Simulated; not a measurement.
# CsF5Bi, a composed functional: a self-consistent calculation at fixed positions

Program: an electronic-structure code (development build), plane waves with its own PAW datasets. The cell is a crystal's, with a point defect. It was generated, and needn't be a real material.

## Input

Lengths are in Å, energies in eV and positions fractional. Keys for the starting density, mixing and convergence are left out.

```yaml
crystal:
  lattice:
    - [3.819356, 2.261854, 2.745548]
    - [-4.124276, 2.484815, 2.99885]
    - [0.04063, -4.637746, 2.781783]
  atoms:
    - { symbol: Cs, position: [0.514679, 0.513018, 0.48103] }
    - { symbol: F, position: [0.726468, 0.812013, 0.117863] }
    - { symbol: F, position: [0.125077, 0.725205, 0.769347] }
    - { symbol: F, position: [0.745559, 0.115462, 0.719755] }
    - { symbol: F, position: [0.271188, 0.220229, 0.879333] }
    - { symbol: F, position: [0.886494, 0.302658, 0.211295] }
    - { symbol: Bi, position: [0.997059, 0.022562, 0.986629] }
kpoints:
  mp_grid: { grid: [2, 2, 2], shift: [0, 0, 0] }
magnetization:
  spin_polarized: false
scf:
  occupations: { method: fermi_dirac, width: 0.0205 }
hamiltonian:
  pseudopotentials: { kind: paw }
  xc:
    exchange: pbe
    correlation: pbe
    exx: { coeff: 0.348, omega: 0.235 }
basis:
  ecutwfc: 420
```

## Result

The hybrid ran on the mesh above. Its free energy and density were then corrected to a 4×3×4 mesh, by adding the change that a PBE run showed between the two meshes.

- Free energy: -22120.0234 eV per cell, -3160.0033 eV per atom (its zero depends on the PAW datasets)
- Valence electrons: 59
- k-points at the start of the run: 8
- Spin: not polarised

Electrons near each atom are the smooth valence density's integral over a sphere (radii in Å: Cs 1.40, F 0.96, Bi 1.40). The spheres may overlap, only waves up to 11 Å⁻¹ are summed, and the values aren't ionic charges.

| Atom | Electrons |
|---|---|
| Cs 1 | 6.70 |
| F 2 | 6.73 |
| F 3 | 6.71 |
| F 4 | 6.76 |
| F 5 | 6.77 |
| F 6 | 6.75 |
| Bi 7 | 13.12 |

Long-wave Fourier components of the smooth valence density, as its integral over the cell times exp(-iG·r), in electrons:

| h k l | d, Å | Re | Im |
|---|---|---|---|
| 0 1 0 | 5.622 | 10.8 | -5.63 |
| 0 0 1 | 5.347 | 16.2 | 6.99 |
| 1 0 0 | 5.181 | 13.0 | 7.00 |
| 0 1 -1 | 4.121 | 15.3 | -8.07 |
| 1 -1 0 | 3.962 | 10.8 | 6.73 |
| 1 0 -1 | 3.929 | 3.95 | -1.94 |
| 1 1 0 | 3.675 | 11.1 | 3.18 |
| 0 1 1 | 3.668 | 14.7 | 4.20 |
| 1 0 1 | 3.542 | 23.6 | 0.00 |
| 1 1 -1 | 3.264 | 9.73 | -6.21 |
| 1 -1 1 | 3.187 | 16.4 | -1.42 |
| 1 -1 -1 | 3.179 | 6.07 | 4.59 |
| 1 1 1 | 2.837 | -14.8 | 3.50 |
| 0 2 0 | 2.811 | -7.79 | -4.28 |

This state isn't known to be the ground state.
